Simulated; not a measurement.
# W2Se2S, PBEsol with spin-orbit coupling: a self-consistent calculation at fixed positions

Program: an electronic-structure code (development build), plane waves with its own PAW datasets. The cell is a known structure type with other elements put in, at an estimated volume. It was generated, and needn't be a real material.

## Input

Lengths are in Å, energies in eV and positions fractional. Keys for the starting density, mixing and convergence are left out.

```yaml
crystal:
  lattice:
    - [3.743743, 0.0, 0.0]
    - [-1.871872, 3.242182, 0.0]
    - [-1.871872, 1.080727, 8.692438]
  atoms:
    - { symbol: W, position: [0.39806, 0.60194, 0.19418], spin: 1, spin_axis: [-0.20898, 0.12066, 0.97045] }
    - { symbol: W, position: [0.60194, 0.39806, 0.80582], spin: 1, spin_axis: [-0.20898, 0.12066, 0.97045] }
    - { symbol: Se, position: [0.2116, 0.7884, 0.6348] }
    - { symbol: Se, position: [0.7884, 0.2116, 0.3652] }
    - { symbol: S, position: [0.0, 0.0, 0.0] }
kpoints:
  mp_grid: { grid: [6, 6, 2], shift: [0.5, 0.5, 0.5] }
magnetization:
  noncollinear: true
  spin_orbit: true
scf:
  occupations: { method: fermi_dirac }
hamiltonian:
  pseudopotentials: { kind: paw_fr }
  xc: pbesol
basis:
  ecutwfc: 420
```

## Result

- Free energy: -32292.9445 eV per cell, -6458.5889 eV per atom (its zero depends on the PAW datasets)
- Energy extrapolated to zero smearing: -32292.8507 eV per cell
- Valence electrons: 66
- k-points at the start of the run: 36
- Spin: spinor wavefunctions
- Total spin moment of the cell: about (0.0, 0.0, 0.0) μB

Electrons near each atom are the smooth valence density's integral over a sphere (radii in Å: W 1.40, Se 1.40, S 1.32). The spheres may overlap, only waves up to 11 Å⁻¹ are summed, and the values aren't ionic charges. The spin moments are the program's own, under a smooth weight round each atom that overlaps its neighbours', so an atom can show some of a neighbour's spin and they needn't add up to the total.

| Atom | Electrons | Spin moment (x, y, z), μB |
|---|---|---|
| W 1 | 12.11 | 0.00, 0.00, 0.01 |
| W 2 | 12.11 | 0.00, 0.00, 0.01 |
| Se 3 | 15.09 | 0.00, 0.00, 0.00 |
| Se 4 | 15.09 | 0.00, 0.00, 0.00 |
| S 5 | 5.33 | 0.00, 0.00, 0.00 |

Long-wave Fourier components of the smooth valence density, as its integral over the cell times exp(-iG·r), in electrons:

| h k l | d, Å | Re | Im |
|---|---|---|---|
| 0 0 1 | 8.692 | -5.91 | 0.00 |
| 0 0 2 | 4.346 | -14.5 | 0.00 |
| 0 1 0 | 3.217 | -4.34 | 0.00 |
| 1 -1 -1 | 3.217 | -4.35 | 0.00 |
| 1 0 0 | 3.217 | -4.34 | 0.00 |
| 0 1 1 | 3.146 | -12.6 | 0.00 |
| 1 -1 0 | 3.146 | -12.6 | 0.00 |
| 1 0 -1 | 3.146 | -12.6 | 0.00 |
| 0 1 -1 | 2.903 | 2.86 | 0.00 |
| 1 -1 -2 | 2.903 | 2.85 | 0.00 |
| 1 0 1 | 2.903 | 2.86 | 0.00 |
| 0 0 3 | 2.897 | 8.02 | 0.00 |
| 0 1 2 | 2.753 | 34.3 | 0.00 |
| 1 -1 1 | 2.753 | 34.3 | 0.00 |

This state isn't known to be the ground state.
